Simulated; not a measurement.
# Na4S4C4N4, r2SCAN: a self-consistent calculation at fixed positions

Program: an electronic-structure code (development build), plane waves with its own PAW datasets. The cell matches entry 2106742 of the Crystallography Open Database, at 0.995 times its volume per atom.

## Input

Lengths are in Å, energies in eV and positions fractional. Keys for the starting density, mixing and convergence are left out.

```yaml
crystal:
  lattice:
    - [13.35626387, 0.0, 0.0]
    - [0.0, 4.08274434, 0.0]
    - [0.0, 0.0, 5.64995916]
  atoms:
    - { symbol: Na, position: [0.3919, 0.25, 0.9337] }
    - { symbol: Na, position: [0.1081, 0.75, 0.4337] }
    - { symbol: Na, position: [0.8919, 0.25, 0.5663] }
    - { symbol: Na, position: [0.6081, 0.75, 0.0663] }
    - { symbol: S, position: [0.1856, 0.25, 0.1137] }
    - { symbol: S, position: [0.3144, 0.75, 0.6137] }
    - { symbol: S, position: [0.6856, 0.25, 0.3863] }
    - { symbol: S, position: [0.8144, 0.75, 0.8863] }
    - { symbol: C, position: [0.1127, 0.25, 0.8758] }
    - { symbol: C, position: [0.3873, 0.75, 0.3758] }
    - { symbol: C, position: [0.6127, 0.25, 0.6242] }
    - { symbol: C, position: [0.8873, 0.75, 0.1242] }
    - { symbol: "N", position: [0.0627, 0.25, 0.7066] }
    - { symbol: "N", position: [0.4373, 0.75, 0.2066] }
    - { symbol: "N", position: [0.5627, 0.25, 0.7934] }
    - { symbol: "N", position: [0.9373, 0.75, 0.2934] }
kpoints:
  mp_grid: { grid: [2, 5, 3], shift: [0.0, 0.0, 0.0] }
magnetization:
  spin_polarized: false
scf:
  occupations: { method: fermi_dirac }
  lower_state_search: "off"
hamiltonian:
  pseudopotentials: { kind: paw }
  xc: r2scan
basis:
  ecutwfc: 500
```

## Result

- Free energy: -12130.6919 eV per cell, -758.1682 eV per atom (its zero depends on the PAW datasets)
- Energy extrapolated to zero smearing: -12130.6919 eV per cell
- Valence electrons: 96
- k-points at the start of the run: 12
- Spin: not polarised

Electrons near each atom are the smooth valence density's integral over a sphere (radii in Å: Na 1.40, S 1.32, C 1.06, N 1.02). The spheres may overlap, only waves up to 11 Å⁻¹ are summed, and the values aren't ionic charges.

| Atom | Electrons |
|---|---|
| Na 1 | 8.24 |
| Na 2 | 8.24 |
| Na 3 | 8.24 |
| Na 4 | 8.24 |
| S 5 | 5.64 |
| S 6 | 5.64 |
| S 7 | 5.64 |
| S 8 | 5.64 |
| C 9 | 4.83 |
| C 10 | 4.83 |
| C 11 | 4.83 |
| C 12 | 4.83 |
| N 13 | 5.36 |
| N 14 | 5.36 |
| N 15 | 5.36 |
| N 16 | 5.36 |

Long-wave Fourier components of the smooth valence density, as its integral over the cell times exp(-iG·r), in electrons:

| h k l | d, Å | Re | Im |
|---|---|---|---|
| 2 0 0 | 6.678 | 8.22 | 0.00 |
| 1 0 1 | 5.204 | -14.5 | 0.00 |
| 1 0 -1 | 5.204 | -14.5 | 0.00 |
| 2 0 1 | 4.313 | -0.16 | 0.00 |
| 2 0 -1 | 4.313 | 0.16 | 0.00 |
| 3 0 1 | 3.497 | -3.14 | 0.00 |
| 3 0 -1 | 3.497 | -3.14 | 0.00 |
| 2 1 0 | 3.483 | -2.66 | 0.00 |
| 2 -1 0 | 3.483 | 2.66 | 0.00 |
| 4 0 0 | 3.339 | -35.1 | 0.00 |
| 0 1 1 | 3.309 | 24.4 | 0.00 |
| 0 1 -1 | 3.309 | -24.4 | 0.00 |
| 1 1 1 | 3.212 | -26.6 | 0.00 |
| 1 1 -1 | 3.212 | -26.6 | 0.00 |

This state isn't known to be the ground state.
